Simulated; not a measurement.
# AmO2, PBE +U: a self-consistent calculation at fixed positions

Program: an electronic-structure code (development build), plane waves with its own PAW datasets. The cell is a known structure type with other elements put in, at an estimated volume. It was generated, and needn't be a real material.

## Input

Lengths are in Å, energies in eV and positions fractional. Keys for the starting density, mixing and convergence are left out.

```yaml
crystal:
  lattice:
    - [0.0, 2.70595685, 2.70595685]
    - [2.70595685, 0.0, 2.70595685]
    - [2.70595685, 2.70595685, 0.0]
  atoms:
    - { symbol: Am, position: [0.0, 0.0, 0.0], spin: 6.0 }
    - { symbol: O, position: [0.25, 0.25, 0.25] }
    - { symbol: O, position: [0.75, 0.75, 0.75] }
kpoints:
  mp_grid: { grid: [6, 6, 6], shift: [0.0, 0.0, 0.0] }
magnetization:
  spin_polarized: true
scf:
  occupations: { method: fermi_dirac }
hamiltonian:
  pseudopotentials: { kind: paw }
  xc: pbe
  hubbard:
    sites: [{ species: Am, l: f, u_eff: 5.98 }]
    projectors: all-electron-ortho-atomic
basis:
  ecutwfc: 420
```

## Result

- Free energy: -16751.0856 eV per cell, -5583.6952 eV per atom (its zero depends on the PAW datasets)
- Energy extrapolated to zero smearing: -16751.0622 eV per cell
- Valence electrons: 29
- k-points at the start of the run: 16
- Spin: collinear
- Total spin moment of the cell: about 5.0 μB

Electrons near each atom are the smooth valence density's integral over a sphere (radii in Å: Am 1.40, O 0.95). The spheres may overlap, only waves up to 11 Å⁻¹ are summed, and the values aren't ionic charges. The spin moments are the program's own, from other spheres that don't overlap.

| Atom | Electrons | Spin moment, μB |
|---|---|---|
| Am 1 | 14.43 | 5.19 |
| O 2 | 5.67 | -0.39 |
| O 3 | 5.67 | -0.39 |

Eigenvalues of the Hubbard occupation matrices (spin up; spin down):

- Am 1 5f: 0.15 0.93 0.93 0.93 0.98 0.98 0.98; 0.02 0.02 0.02 0.02 0.02 0.02 0.07

Long-wave Fourier components of the smooth valence density, as the integral over the cell of the density times exp(-iG·r), in electrons:

| h k l | d, Å | Re | Im |
|---|---|---|---|
| 0 0 1 | 3.125 | 8.99 | 0.00 |
| 0 1 0 | 3.125 | 8.99 | 0.00 |
| 1 0 0 | 3.125 | 8.99 | 0.00 |
| 1 1 1 | 3.125 | 8.99 | 0.00 |
| 0 1 1 | 2.706 | -0.81 | 0.00 |
| 1 0 1 | 2.706 | -0.81 | 0.00 |
| 1 1 0 | 2.706 | -0.81 | 0.00 |
| 0 1 -1 | 1.913 | 9.82 | 0.00 |
| 1 0 -1 | 1.913 | 9.82 | 0.00 |
| 1 1 2 | 1.913 | 9.82 | 0.00 |
| 1 2 1 | 1.913 | 9.82 | 0.00 |
| 1 -1 0 | 1.913 | 9.82 | 0.00 |
| 2 1 1 | 1.913 | 9.82 | 0.00 |
| 0 1 2 | 1.632 | 2.73 | 0.00 |

This state isn't known to be the ground state. An open f shell has many self-consistent states, and a run often ends in a higher one.
